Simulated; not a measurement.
# Pb2Cl2F2, RPBE: a self-consistent calculation at fixed positions

Program: an electronic-structure code (development build), plane waves with its own PAW datasets. The cell is strained, with displaced atoms. It was generated, and needn't be a real material.

## Input

Lengths are in Å, energies in eV and positions fractional. Keys for the starting density, mixing and convergence are left out.

```yaml
crystal:
  lattice:
    - [4.047822, 0.118905, -0.000251]
    - [0.118905, 4.011354, 0.018697]
    - [-0.000442, 0.032961, 7.080274]
  atoms:
    - { symbol: Pb, position: [0.026136, 0.455891, 0.219463] }
    - { symbol: Pb, position: [0.524842, 0.036722, 0.775286] }
    - { symbol: Cl, position: [0.013316, 0.434779, 0.646515] }
    - { symbol: Cl, position: [0.538462, 0.02842, 0.337828] }
    - { symbol: F, position: [0.497794, 0.483145, 0.002964] }
    - { symbol: F, position: [0.003236, 0.982971, 0.012203] }
kpoints:
  mp_grid: { grid: [5, 5, 3], shift: [0.0, 0.5, 0.0] }
magnetization:
  spin_polarized: false
scf:
  occupations: { method: fermi_dirac, width: 0.0147 }
  lower_state_search: "off"
hamiltonian:
  pseudopotentials: { kind: paw }
  xc: rpbe
basis:
  ecutwfc: 420
```

## Result

- Free energy: -27634.9194 eV per cell, -4605.8199 eV per atom (its zero depends on the PAW datasets)
- Energy extrapolated to zero smearing: -27634.9194 eV per cell
- Valence electrons: 56
- k-points at the start of the run: 38
- Spin: not polarised

Electrons near each atom are the smooth valence density's integral over a sphere (radii in Å: Pb 1.40, Cl 1.28, F 0.96). The spheres may overlap, only waves up to 11 Å⁻¹ are summed, and the values aren't ionic charges.

| Atom | Electrons |
|---|---|
| Pb 1 | 11.82 |
| Pb 2 | 11.80 |
| Cl 3 | 6.29 |
| Cl 4 | 6.29 |
| F 5 | 6.70 |
| F 6 | 6.70 |

Long-wave Fourier components of the smooth valence density, as its integral over the cell times exp(-iG·r), in electrons:

| h k l | d, Å | Re | Im |
|---|---|---|---|
| 0 0 1 | 7.080 | 10.7 | -0.96 |
| 1 0 0 | 4.043 | 0.11 | 0.48 |
| 0 1 0 | 4.006 | 0.45 | -7.46 |
| 0 0 2 | 3.540 | -7.50 | -1.94 |
| 1 0 -1 | 3.511 | 1.39 | 9.47 |
| 1 0 1 | 3.510 | -1.67 | -10.6 |
| 0 1 1 | 3.501 | 0.25 | 10.0 |
| 0 1 -1 | 3.473 | -0.47 | -8.50 |
| 1 1 0 | 2.933 | -9.60 | 3.34 |
| 1 -1 0 | 2.765 | -8.48 | 2.96 |
| 1 1 1 | 2.716 | 10.0 | 1.25 |
| 1 1 -1 | 2.704 | 12.6 | 1.29 |
| 0 1 2 | 2.665 | -1.63 | 12.5 |
| 1 0 -2 | 2.664 | 2.16 | 9.92 |

This state isn't known to be the ground state.
